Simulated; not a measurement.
# NaHF2, a composed functional: a self-consistent calculation at fixed positions

Program: an electronic-structure code (development build), plane waves with its own PAW datasets. The cell is disordered. It was generated, and needn't be a real material.

## Input

Lengths are in Å, energies in eV and positions fractional. Keys for the starting density, mixing and convergence are left out.

```yaml
crystal:
  lattice:
    - [3.508862, 0.151912, 0.012486]
    - [0.075082, 3.887546, 0.083354]
    - [0.153821, -0.041405, 3.673556]
  atoms:
    - { symbol: Na, position: [0.097743, 0.891524, 0.690608] }
    - { symbol: H, position: [0.581329, 0.343413, 0.880769] }
    - { symbol: F, position: [0.009027, 0.418693, 0.179374] }
    - { symbol: F, position: [0.607427, 0.065364, 0.208924] }
kpoints:
  mp_grid: { grid: [5, 5, 5], shift: [0.0, 0.5, 0.5] }
magnetization:
  spin_polarized: false
scf:
  occupations: { method: cold, width: 0.0665 }
  lower_state_search: "off"
hamiltonian:
  pseudopotentials: { kind: paw }
  xc:
    exchange: { pbe: { weight: 1.0, kappa: 1.3, mu: 0.2707 } }
    correlation: pbesol
basis:
  ecutwfc: 420
```

## Result

- Free energy: -3144.7474 eV per cell, -786.1868 eV per atom (its zero depends on the PAW datasets)
- Energy extrapolated to zero smearing: -3144.7474 eV per cell
- Valence electrons: 24
- k-points at the start of the run: 63
- Spin: not polarised

Electrons near each atom are the smooth valence density's integral over a sphere (radii in Å: Na 1.40, H 0.66, F 0.96). The spheres may overlap, only waves up to 11 Å⁻¹ are summed, and the values aren't ionic charges.

| Atom | Electrons |
|---|---|
| Na 1 | 8.16 |
| H 2 | 0.37 |
| F 3 | 6.60 |
| F 4 | 6.60 |

Long-wave Fourier components of the smooth valence density, as its integral over the cell times exp(-iG·r), in electrons:

| h k l | d, Å | Re | Im |
|---|---|---|---|
| 0 1 0 | 3.881 | 5.56 | -1.33 |
| 0 0 1 | 3.673 | 2.01 | -4.36 |
| 1 0 0 | 3.502 | 6.65 | -0.50 |
| 1 1 0 | 2.684 | -0.38 | 2.91 |
| 0 1 1 | 2.679 | -10.4 | 0.69 |
| 0 1 -1 | 2.657 | 5.00 | -7.21 |
| 1 0 1 | 2.592 | 5.02 | 5.97 |
| 1 -1 0 | 2.523 | -7.19 | -2.40 |
| 1 0 -1 | 2.480 | -6.76 | -1.69 |
| 1 1 1 | 2.209 | -2.58 | 11.2 |
| 1 1 -1 | 2.128 | -5.50 | -10.6 |
| 1 -1 1 | 2.106 | 5.16 | 11.5 |
| 1 -1 -1 | 2.054 | -11.1 | -5.28 |
| 0 2 0 | 1.941 | 5.59 | 5.76 |

This state isn't known to be the ground state.
